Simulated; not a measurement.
# TlS2Cr, B3LYP5: a self-consistent calculation at fixed positions

Program: an electronic-structure code (development build), plane waves with its own PAW datasets. The cell is strained, with displaced atoms. It was generated, and needn't be a real material.

## Input

Lengths are in Å, energies in eV and positions fractional. Keys for the starting density, mixing and convergence are left out.

```yaml
crystal:
  lattice:
    - [3.451541, 0.003603, -0.011765]
    - [-1.72265, 2.952164, 0.017023]
    - [-1.749028, 1.009415, 6.99465]
  atoms:
    - { symbol: Tl, position: [0.153559, 0.90784, 0.480188] }
    - { symbol: S, position: [0.452227, 0.635447, 0.149986] }
    - { symbol: Cr, position: [0.043646, 0.007603, 0.034755], spin: 3.0 }
    - { symbol: S, position: [0.664774, 0.425047, 0.841856] }
kpoints:
  mp_grid: { grid: [4, 4, 2], shift: [0, 0, 0] }
magnetization:
  spin_polarized: true
scf:
  occupations: { method: fermi_dirac, width: 0.0118 }
hamiltonian:
  pseudopotentials: { kind: paw }
  xc: b3lyp5
basis:
  ecutwfc: 420
```

## Result

The hybrid ran on the mesh above. Its free energy and density were then corrected to a 6×6×3 mesh, by adding the change that a BLYP run showed between the two meshes.

- Free energy: -16641.8432 eV per cell, -4160.4608 eV per atom (its zero depends on the PAW datasets)
- Valence electrons: 39
- k-points at the start of the run: 20
- Spin: collinear
- Total spin moment of the cell: about 2.8 μB

Electrons near each atom are the smooth valence density's integral over a sphere (radii in Å: Tl 1.40, S 1.32, Cr 1.40). The spheres may overlap, only waves up to 11 Å⁻¹ are summed, and the values aren't ionic charges. The spin moments are the program's own, from other spheres that don't overlap.

| Atom | Electrons | Spin moment, μB |
|---|---|---|
| Tl 1 | 11.26 | 0.01 |
| S 2 | 5.95 | -0.04 |
| Cr 3 | 14.24 | 2.35 |
| S 4 | 5.50 | -0.05 |

Long-wave Fourier components of the smooth valence density, as its integral over the cell times exp(-iG·r), in electrons:

| h k l | d, Å | Re | Im |
|---|---|---|---|
| 0 0 1 | 6.985 | 7.16 | -3.97 |
| 0 0 2 | 3.492 | 14.6 | -2.48 |
| 1 0 0 | 2.952 | 8.97 | -6.65 |
| 1 -1 -1 | 2.952 | 6.57 | 7.43 |
| 0 1 0 | 2.922 | 10.9 | 4.04 |
| 1 0 -1 | 2.870 | 6.40 | 5.20 |
| 1 -1 0 | 2.857 | 10.3 | -8.81 |
| 0 1 1 | 2.849 | 4.10 | -6.67 |
| 1 -1 -2 | 2.599 | 3.06 | -3.02 |
| 1 0 1 | 2.590 | -0.02 | 1.68 |
| 0 1 -1 | 2.565 | -0.57 | -0.32 |
| 1 0 -2 | 2.433 | 12.5 | -4.88 |
| 0 1 2 | 2.423 | 13.5 | -0.21 |
| 1 -1 1 | 2.416 | 9.51 | 1.30 |

This state isn't known to be the ground state. A hybrid can settle in a wrong state on a partly filled d or f shell, so these values are doubtful.
